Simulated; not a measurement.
# Ag2Mg2Sb2, PBE: a self-consistent calculation at fixed positions

Program: an electronic-structure code (development build), plane waves with its own PAW datasets. The cell is a slab in vacuum. It was generated, and needn't be a real material.

## Input

Lengths are in Å, energies in eV and positions fractional. Keys for the starting density, mixing and convergence are left out.

```yaml
crystal:
  lattice:
    - [4.665382, 0.0, 0.0]
    - [-2.441338, 4.088415, 0.0]
    - [0.0, 0.0, 23.88749989]
  atoms:
    - { symbol: Ag, position: [0.532144, 0.460271, 0.4789929] }
    - { symbol: Ag, position: [0.9082, 0.150828, 0.64416536] }
    - { symbol: Mg, position: [0.584741, 0.423776, 0.35583464] }
    - { symbol: Mg, position: [0.854145, 0.123221, 0.53233427] }
    - { symbol: Sb, position: [0.209549, 0.775436, 0.4526606] }
    - { symbol: Sb, position: [0.618739, 0.486035, 0.60707954] }
kpoints:
  mp_grid: { grid: [5, 5, 1], shift: [0.0, 0.5, 0.0] }
magnetization:
  spin_polarized: false
scf:
  occupations: { method: fermi_dirac }
  lower_state_search: "off"
hamiltonian:
  pseudopotentials: { kind: paw }
  xc: pbe
efield:
  axis: 3
  dipole_correction: true
basis:
  ecutwfc: 420
```

## Result

- Free energy: -31996.3820 eV per cell, -5332.7303 eV per atom (its zero depends on the PAW datasets)
- Energy extrapolated to zero smearing: -31996.3114 eV per cell
- Valence electrons: 88
- k-points at the start of the run: 13
- Spin: not polarised

Electrons near each atom are the smooth valence density's integral over a sphere (radii in Å: Ag 1.40, Mg 1.40, Sb 1.40). The spheres may overlap, only waves up to 11 Å⁻¹ are summed, and the values aren't ionic charges.

| Atom | Electrons |
|---|---|
| Ag 1 | 18.14 |
| Ag 2 | 18.00 |
| Mg 3 | 8.61 |
| Mg 4 | 8.80 |
| Sb 5 | 13.07 |
| Sb 6 | 13.04 |

Long-wave Fourier components of the smooth valence density, as the integral over the cell of the density times exp(-iG·r), in electrons:

| h k l | d, Å | Re | Im |
|---|---|---|---|
| 0 0 1 | 23.887 | -72.0 | 11.5 |
| 0 0 2 | 11.944 | 35.2 | -13.5 |
| 0 0 3 | 7.963 | -2.06 | 3.63 |
| 0 0 4 | 5.972 | -8.98 | 12.3 |
| 0 0 5 | 4.777 | -1.81 | -24.7 |
| 1 -1 0 | 4.098 | 14.7 | -2.97 |
| 0 1 0 | 4.088 | -16.3 | -15.2 |
| 1 -1 1 | 4.039 | -27.2 | 7.02 |
| 1 -1 -1 | 4.039 | 4.08 | 1.42 |
| 0 1 1 | 4.030 | 25.6 | 17.3 |
| 0 1 -1 | 4.030 | 3.52 | 1.15 |
| 1 0 0 | 4.006 | -9.34 | 18.1 |
| 0 0 6 | 3.981 | 19.0 | 27.5 |
| 1 0 1 | 3.950 | -1.90 | -0.04 |

This state isn't known to be the ground state.
